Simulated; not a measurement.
# Se4Au4BeS, PBE: a self-consistent calculation at fixed positions

Program: an electronic-structure code (development build), plane waves with its own PAW datasets. The cell is a stack of two films. It was generated, and needn't be a real material.

## Input

Lengths are in Å, energies in eV and positions fractional. Keys for the starting density, mixing and convergence are left out.

```yaml
crystal:
  lattice:
    - [3.579933, -0.012582, -0.022834]
    - [0.887186, -7.159545, -0.184172]
    - [-0.057488, 0.22681, 9.303632]
  atoms:
    - { symbol: Se, position: [0.640034, 0.975367, 0.145723] }
    - { symbol: Se, position: [0.597387, 0.468565, 0.678088] }
    - { symbol: Se, position: [0.650465, 0.405242, 0.233232] }
    - { symbol: Se, position: [0.524173, 0.023522, 0.586644] }
    - { symbol: Au, position: [0.517687, 0.721531, 0.156869] }
    - { symbol: Au, position: [0.635608, 0.743993, 0.643341] }
    - { symbol: Au, position: [0.025861, 0.437245, 0.469812] }
    - { symbol: Au, position: [0.100478, 0.032675, 0.345387] }
    - { symbol: Be, position: [0.468299, 0.996364, 0.946778] }
    - { symbol: S, position: [0.545002, 0.660489, 0.91815] }
kpoints:
  mp_grid: { grid: [5, 3, 2], shift: [0.5, 0.0, 0.0] }
magnetization:
  spin_polarized: false
scf:
  occupations: { method: gaussian, width: 0.018 }
  lower_state_search: "off"
hamiltonian:
  pseudopotentials: { kind: paw }
  xc: pbe
basis:
  ecutwfc: 420
```

## Result

- Free energy: -75458.3708 eV per cell, -7545.8371 eV per atom (its zero depends on the PAW datasets)
- Energy extrapolated to zero smearing: -75458.3689 eV per cell
- Valence electrons: 148
- k-points at the start of the run: 16
- Spin: not polarised

Electrons near each atom are the smooth valence density's integral over a sphere (radii in Å: Se 1.40, Au 1.40, Be 1.31, S 1.32). The spheres may overlap, only waves up to 11 Å⁻¹ are summed, and the values aren't ionic charges.

| Atom | Electrons |
|---|---|
| Se 1 | 16.37 |
| Se 2 | 15.66 |
| Se 3 | 14.99 |
| Se 4 | 15.39 |
| Au 5 | 18.66 |
| Au 6 | 18.62 |
| Au 7 | 17.78 |
| Au 8 | 17.79 |
| Be 9 | 1.74 |
| S 10 | 5.36 |

Long-wave Fourier components of the smooth valence density, as its integral over the cell times exp(-iG·r), in electrons:

| h k l | d, Å | Re | Im |
|---|---|---|---|
| 0 0 1 | 9.294 | -31.4 | -21.5 |
| 0 1 0 | 7.150 | -1.56 | 17.4 |
| 0 1 -1 | 5.807 | 13.0 | 28.0 |
| 0 1 1 | 5.537 | -3.10 | -0.08 |
| 0 0 2 | 4.647 | -16.3 | -42.8 |
| 0 1 -2 | 3.987 | -21.4 | -2.26 |
| 0 1 2 | 3.812 | 28.6 | -5.35 |
| 0 2 0 | 3.575 | 33.4 | 11.5 |
| 1 0 0 | 3.551 | -37.9 | 29.8 |
| 0 2 -1 | 3.393 | -29.0 | 3.79 |
| 1 1 0 | 3.353 | -10.4 | -34.4 |
| 1 0 -1 | 3.324 | -10.4 | 14.1 |
| 1 0 1 | 3.310 | -17.9 | -6.47 |
| 0 2 1 | 3.283 | -14.4 | -15.2 |

This state isn't known to be the ground state.
